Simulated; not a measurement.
# Ba2O6TbSb, PBE: a self-consistent calculation at fixed positions

Program: an electronic-structure code (development build), plane waves with its own PAW datasets. The cell is disordered. It was generated, and needn't be a real material.

## Input

Lengths are in Å, energies in eV and positions fractional. Keys for the starting density, mixing and convergence are left out.

```yaml
crystal:
  lattice:
    - [5.945323, 0.433512, -0.15839]
    - [0.374758, 6.548677, -0.389199]
    - [-0.242467, -0.193625, 4.474046]
  atoms:
    - { symbol: Ba, position: [0.403756, 0.118408, 0.107654] }
    - { symbol: Ba, position: [0.366816, 0.645392, 0.432599] }
    - { symbol: O, position: [0.686214, 0.205764, 0.588784] }
    - { symbol: O, position: [0.602126, 0.961369, 0.608478] }
    - { symbol: O, position: [0.590013, 0.627865, 0.951622] }
    - { symbol: O, position: [0.770334, 0.504121, 0.212297] }
    - { symbol: O, position: [0.025963, 0.357459, 0.29546] }
    - { symbol: O, position: [0.246434, 0.471721, 0.888964] }
    - { symbol: Tb, position: [0.915982, 0.831574, 0.986774] }
    - { symbol: Sb, position: [0.046874, 0.093564, 0.556882] }
kpoints:
  mp_grid: { grid: [3, 3, 4], shift: [0.5, 0.5, 0.0] }
magnetization:
  spin_polarized: false
scf:
  occupations: { method: fermi_dirac }
  lower_state_search: "off"
hamiltonian:
  pseudopotentials: { kind: paw }
  xc: pbe
basis:
  ecutwfc: 420
```

## Result

- Free energy: -31720.3704 eV per cell, -3172.0370 eV per atom (its zero depends on the PAW datasets)
- Energy extrapolated to zero smearing: -31719.9006 eV per cell
- Valence electrons: 90
- k-points at the start of the run: 19
- Spin: not polarised

Electrons near each atom are the smooth valence density's integral over a sphere (radii in Å: Ba 1.40, O 0.95, Tb 1.40, Sb 1.40). The spheres may overlap, only waves up to 11 Å⁻¹ are summed, and the values aren't ionic charges.

| Atom | Electrons |
|---|---|
| Ba 1 | 7.49 |
| Ba 2 | 7.47 |
| O 3 | 5.43 |
| O 4 | 5.49 |
| O 5 | 5.48 |
| O 6 | 5.39 |
| O 7 | 5.46 |
| O 8 | 5.46 |
| Tb 9 | 16.86 |
| Sb 10 | 13.26 |

Long-wave Fourier components of the smooth valence density, as its integral over the cell times exp(-iG·r), in electrons:

| h k l | d, Å | Re | Im |
|---|---|---|---|
| 0 1 0 | 6.485 | 8.09 | 2.80 |
| 1 0 0 | 5.897 | 10.3 | 5.28 |
| 1 1 0 | 4.658 | 1.68 | 2.89 |
| 0 0 1 | 4.449 | 3.59 | 0.20 |
| 1 -1 0 | 4.118 | 15.2 | 5.25 |
| 0 1 -1 | 3.844 | -6.55 | 8.13 |
| 1 0 -1 | 3.679 | 2.29 | 6.34 |
| 0 1 1 | 3.515 | -9.98 | 26.9 |
| 1 1 -1 | 3.438 | -1.83 | 9.66 |
| 1 0 1 | 3.437 | 1.34 | 2.11 |
| 0 2 0 | 3.242 | 4.74 | -4.66 |
| 1 -1 1 | 3.039 | 6.42 | -9.13 |
| 1 1 1 | 3.034 | -19.6 | 19.5 |
| 1 -1 -1 | 3.005 | 19.7 | -18.5 |

This state isn't known to be the ground state.
